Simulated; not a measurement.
# Tl4Ge2Se6, a composed functional: a self-consistent calculation at fixed positions

Program: an electronic-structure code (development build), plane waves with its own PAW datasets. The cell is a known structure type with other elements put in, at an estimated volume. It was generated, and needn't be a real material.

## Input

Lengths are in Å, energies in eV and positions fractional. Keys for the starting density, mixing and convergence are left out.

```yaml
crystal:
  lattice:
    - [0.0, 6.647623, 0.0]
    - [6.471266, -3.323812, 0.0]
    - [1.134751, 3.323812, -7.590106]
  atoms:
    - { symbol: Tl, position: [0.87773, 0.56934, 0.81388] }
    - { symbol: Tl, position: [0.12227, 0.43066, 0.18612] }
    - { symbol: Tl, position: [0.28174, 0.20058, 0.6371] }
    - { symbol: Tl, position: [0.71826, 0.79942, 0.3629] }
    - { symbol: Ge, position: [0.43522, 0.05449, 0.18405] }
    - { symbol: Ge, position: [0.56478, 0.94551, 0.81595] }
    - { symbol: Se, position: [0.7426, 0.0, 0.0] }
    - { symbol: Se, position: [0.2574, 0.0, 0.0] }
    - { symbol: Se, position: [0.5697, 0.364, 0.2246] }
    - { symbol: Se, position: [0.4303, 0.636, 0.7754] }
    - { symbol: Se, position: [0.2107, 0.8245, 0.4031] }
    - { symbol: Se, position: [0.7893, 0.1755, 0.5969] }
kpoints:
  mp_grid: { grid: [4, 3, 3], shift: [0.5, 0.5, 0.5] }
magnetization:
  spin_polarized: false
scf:
  occupations: { method: fermi_dirac }
  lower_state_search: "off"
hamiltonian:
  pseudopotentials: { kind: paw }
  xc: { exchange: { pbe: 0.37, b88: 0.63 }, correlation: pbe }
basis:
  ecutwfc: 420
```

## Result

- Free energy: -87344.2051 eV per cell, -7278.6838 eV per atom (its zero depends on the PAW datasets)
- Energy extrapolated to zero smearing: -87344.2049 eV per cell
- Valence electrons: 176
- k-points at the start of the run: 18
- Spin: not polarised

Electrons near each atom are the smooth valence density's integral over a sphere (radii in Å: Tl 1.40, Ge 1.40, Se 1.40). The spheres may overlap, only waves up to 11 Å⁻¹ are summed, and the values aren't ionic charges.

| Atom | Electrons |
|---|---|
| Tl 1 | 11.16 |
| Tl 2 | 11.16 |
| Tl 3 | 11.17 |
| Tl 4 | 11.17 |
| Ge 5 | 14.19 |
| Ge 6 | 14.19 |
| Se 7 | 15.38 |
| Se 8 | 15.38 |
| Se 9 | 15.31 |
| Se 10 | 15.31 |
| Se 11 | 15.29 |
| Se 12 | 15.29 |

Long-wave Fourier components of the smooth valence density, as its integral over the cell times exp(-iG·r), in electrons:

| h k l | d, Å | Re | Im |
|---|---|---|---|
| 0 0 1 | 7.590 | 14.5 | 0.00 |
| 0 1 0 | 6.400 | 33.6 | 0.00 |
| 1 0 1 | 5.630 | -22.0 | 0.00 |
| 1 -1 0 | 5.630 | -22.0 | 0.00 |
| 1 0 0 | 5.377 | -31.4 | 0.00 |
| 1 -1 1 | 5.377 | -31.4 | 0.00 |
| 0 1 1 | 5.294 | 5.30 | 0.00 |
| 0 1 -1 | 4.571 | 19.0 | 0.00 |
| 1 0 2 | 3.977 | 22.5 | 0.00 |
| 1 -1 -1 | 3.977 | 22.5 | 0.00 |
| 0 0 2 | 3.795 | -19.0 | 0.00 |
| 1 0 -1 | 3.718 | -1.27 | 0.00 |
| 1 -1 2 | 3.718 | -1.27 | 0.00 |
| 1 1 1 | 3.596 | -9.23 | 0.00 |

This state isn't known to be the ground state.
